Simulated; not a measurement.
# C4Sb8, PBE: a self-consistent calculation at fixed positions

Program: an electronic-structure code (development build), plane waves with its own PAW datasets. The cell is disordered. It was generated, and needn't be a real material.

## Input

Lengths are in Å, energies in eV and positions fractional. Keys for the starting density, mixing and convergence are left out.

```yaml
crystal:
  lattice:
    - [5.598576, -1.310324, 0.626739]
    - [-0.606802, 5.979574, 0.563477]
    - [1.62207, 0.502911, 7.368544]
  atoms:
    - { symbol: C, position: [0.230779, 0.641616, 0.022419] }
    - { symbol: C, position: [0.838306, 0.29737, 0.136554] }
    - { symbol: C, position: [0.118416, 0.220196, 0.936442] }
    - { symbol: C, position: [0.971056, 0.546725, 0.878807] }
    - { symbol: Sb, position: [0.984984, 0.093907, 0.363856] }
    - { symbol: Sb, position: [0.862003, 0.784143, 0.116602] }
    - { symbol: Sb, position: [0.485644, 0.383613, 0.049194] }
    - { symbol: Sb, position: [0.422767, 0.927131, 0.28276] }
    - { symbol: Sb, position: [0.114278, 0.972237, 0.697576] }
    - { symbol: Sb, position: [0.592889, 0.972693, 0.750842] }
    - { symbol: Sb, position: [0.614728, 0.359628, 0.454634] }
    - { symbol: Sb, position: [0.133671, 0.46242, 0.563661] }
kpoints:
  mp_grid: { grid: [4, 3, 3], shift: [0.0, 0.0, 0.5] }
magnetization:
  spin_polarized: false
scf:
  occupations: { method: fermi_dirac }
  lower_state_search: "off"
hamiltonian:
  pseudopotentials: { kind: paw }
  xc: pbe
basis:
  ecutwfc: 420
```

## Result

- Free energy: -52859.5398 eV per cell, -4404.9617 eV per atom (its zero depends on the PAW datasets)
- Energy extrapolated to zero smearing: -52859.4403 eV per cell
- Valence electrons: 136
- k-points at the start of the run: 19
- Spin: not polarised

Electrons near each atom are the smooth valence density's integral over a sphere (radii in Å: C 1.06, Sb 1.40). The spheres may overlap, only waves up to 11 Å⁻¹ are summed, and the values aren't ionic charges.

| Atom | Electrons |
|---|---|
| C 1 | 3.30 |
| C 2 | 3.42 |
| C 3 | 3.30 |
| C 4 | 3.39 |
| Sb 5 | 13.23 |
| Sb 6 | 13.16 |
| Sb 7 | 13.08 |
| Sb 8 | 13.15 |
| Sb 9 | 13.21 |
| Sb 10 | 13.11 |
| Sb 11 | 13.15 |
| Sb 12 | 13.11 |

Long-wave Fourier components of the smooth valence density, as its integral over the cell times exp(-iG·r), in electrons:

| h k l | d, Å | Re | Im |
|---|---|---|---|
| 0 0 1 | 6.986 | -6.28 | -8.02 |
| 0 1 0 | 5.552 | 13.7 | -8.80 |
| 1 0 0 | 5.124 | 2.86 | -0.81 |
| 1 0 1 | 5.104 | 2.88 | 12.2 |
| 0 1 1 | 5.002 | -6.72 | 16.1 |
| 1 -1 0 | 4.747 | 3.89 | -4.93 |
| 1 -1 1 | 4.165 | 5.27 | -14.1 |
| 0 1 -1 | 3.895 | -3.57 | 9.52 |
| 1 -1 -1 | 3.725 | 15.9 | -0.78 |
| 1 0 -1 | 3.563 | -14.1 | 0.54 |
| 1 0 2 | 3.543 | -1.13 | -5.16 |
| 0 0 2 | 3.493 | 0.19 | -8.36 |
| 1 1 1 | 3.450 | -12.7 | 1.40 |
| 0 1 2 | 3.362 | -32.7 | -7.38 |

This state isn't known to be the ground state.
